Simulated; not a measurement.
# Ta2Sb4, PBE: a self-consistent calculation at fixed positions

Program: an electronic-structure code (development build), plane waves with its own PAW datasets. The system is an isolated atom, molecule or cluster in a periodic box.

## Input

Lengths are in Å, energies in eV and positions fractional. Keys for the starting density, mixing and convergence are left out.

```yaml
crystal:
  lattice:
    - [16.735658, 0.0, 0.0]
    - [0.0, 16.735658, 0.0]
    - [0.0, 0.0, 16.735658]
  atoms:
    - { symbol: Ta, position: [0.658532814, 0.516975763, 0.407743127] }
    - { symbol: Sb, position: [0.5, 0.5, 0.315486254] }
    - { symbol: Sb, position: [0.460987148, 0.319430097, 0.5] }
    - { symbol: Ta, position: [0.658532814, 0.516975763, 0.592256873] }
    - { symbol: Sb, position: [0.5, 0.5, 0.5] }
    - { symbol: Sb, position: [0.5, 0.5, 0.684513746] }
kpoints:
  mp_grid: { grid: [1, 1, 1], shift: [0.0, 0.0, 0.0] }
magnetization:
  spin_polarized: false
scf:
  occupations: { method: fermi_dirac, width: 0.011 }
  lower_state_search: "off"
hamiltonian:
  pseudopotentials: { kind: paw }
  xc: pbe
basis:
  ecutwfc: 420
```

## Result

- Free energy: -45786.0135 eV per cell, -7631.0023 eV per atom (its zero depends on the PAW datasets)
- Energy extrapolated to zero smearing: -45785.9957 eV per cell
- Valence electrons: 86
- k-points at the start of the run: 1
- Spin: not polarised

Electrons near each atom are the smooth valence density's integral over a sphere (radii in Å: Ta 1.40, Sb 1.40). The spheres may overlap, only waves up to 11 Å⁻¹ are summed, and the values aren't ionic charges.

| Atom | Electrons |
|---|---|
| Ta 1 | 10.72 |
| Sb 2 | 12.88 |
| Sb 3 | 12.82 |
| Ta 4 | 10.72 |
| Sb 5 | 12.94 |
| Sb 6 | 12.88 |

Long-wave Fourier components of the smooth valence density, as its integral over the cell times exp(-iG·r), in electrons:

| h k l | d, Å | Re | Im |
|---|---|---|---|
| 0 0 1 | 16.736 | -62.3 | 0.00 |
| 0 1 0 | 16.736 | -75.3 | -10.7 |
| 1 0 0 | 16.736 | -72.1 | 17.5 |
| 0 1 1 | 11.834 | 52.4 | 10.9 |
| 0 1 -1 | 11.834 | 52.4 | 10.9 |
| 1 0 1 | 11.834 | 51.1 | -13.7 |
| 1 0 -1 | 11.834 | 51.1 | -13.7 |
| 1 1 0 | 11.834 | 57.1 | -7.66 |
| 1 -1 0 | 11.834 | 67.7 | -30.1 |
| 1 1 1 | 9.662 | -37.2 | 3.95 |
| 1 1 -1 | 9.662 | -37.2 | 3.95 |
| 1 -1 1 | 9.662 | -46.9 | 26.4 |
| 1 -1 -1 | 9.662 | -46.9 | 26.4 |
| 0 0 2 | 8.368 | 18.4 | 0.00 |

This state isn't known to be the ground state.
